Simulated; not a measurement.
# Tl4Nd4, revPBE: a self-consistent calculation at fixed positions

Program: an electronic-structure code (development build), plane waves with its own PAW datasets. The cell is a known structure type with other elements put in, at an estimated volume. It was generated, and needn't be a real material.

## Input

Lengths are in Å, energies in eV and positions fractional. Keys for the starting density, mixing and convergence are left out.

```yaml
crystal:
  lattice:
    - [-4.141199, 4.141199, 3.614513]
    - [4.141199, -4.141199, 3.614513]
    - [4.141199, 4.141199, -3.614513]
  atoms:
    - { symbol: Tl, position: [0.25, 0.25, 0.0] }
    - { symbol: Tl, position: [0.75, 0.75, 0.0] }
    - { symbol: Tl, position: [0.75, 0.25, 0.5] }
    - { symbol: Tl, position: [0.25, 0.75, 0.5] }
    - { symbol: Nd, position: [0.679, 0.179, 0.858] }
    - { symbol: Nd, position: [0.179, 0.321, 0.5] }
    - { symbol: Nd, position: [0.321, 0.821, 0.142] }
    - { symbol: Nd, position: [0.821, 0.679, 0.5] }
kpoints:
  mp_grid: { grid: [4, 4, 3], shift: [0.5, 0.5, 0.0] }
magnetization:
  spin_polarized: false
scf:
  occupations: { method: cold, width: 0.2974 }
  lower_state_search: "off"
hamiltonian:
  pseudopotentials: { kind: paw }
  xc: revpbe
basis:
  ecutwfc: 420
```

## Result

- Free energy: -75163.7551 eV per cell, -9395.4694 eV per atom (its zero depends on the PAW datasets)
- Energy extrapolated to zero smearing: -75163.2209 eV per cell
- Valence electrons: 108
- k-points at the start of the run: 16
- Spin: not polarised

Electrons near each atom are the smooth valence density's integral over a sphere (radii in Å: Tl 1.40, Nd 1.40). The spheres may overlap, only waves up to 11 Å⁻¹ are summed, and the values aren't ionic charges.

| Atom | Electrons |
|---|---|
| Tl 1 | 11.31 |
| Tl 2 | 11.31 |
| Tl 3 | 11.69 |
| Tl 4 | 11.69 |
| Nd 5 | 11.58 |
| Nd 6 | 11.59 |
| Nd 7 | 11.58 |
| Nd 8 | 11.59 |

Long-wave Fourier components of the smooth valence density, as its integral over the cell times exp(-iG·r), in electrons:

| h k l | d, Å | Re | Im |
|---|---|---|---|
| 0 0 1 | 5.856 | -8.36 | 0.00 |
| 1 -1 0 | 5.856 | -8.36 | 0.00 |
| 1 -1 1 | 4.141 | 14.2 | 0.00 |
| 1 -1 -1 | 4.141 | 14.2 | 0.00 |
| 1 1 -1 | 3.615 | -1.18 | 0.00 |
| 2 -1 0 | 3.296 | 20.5 | 0.00 |
| 2 -1 -1 | 3.296 | -20.5 | 0.00 |
| 0 1 1 | 3.296 | 20.5 | 0.00 |
| 0 1 -2 | 3.296 | -20.5 | 0.00 |
| 1 0 1 | 3.296 | -20.5 | 0.00 |
| 1 0 -2 | 3.296 | 20.5 | 0.00 |
| 1 -2 0 | 3.296 | -20.5 | 0.00 |
| 1 -2 1 | 3.296 | 20.5 | 0.00 |
| 0 2 -1 | 3.076 | -5.20 | 0.00 |

This state isn't known to be the ground state.
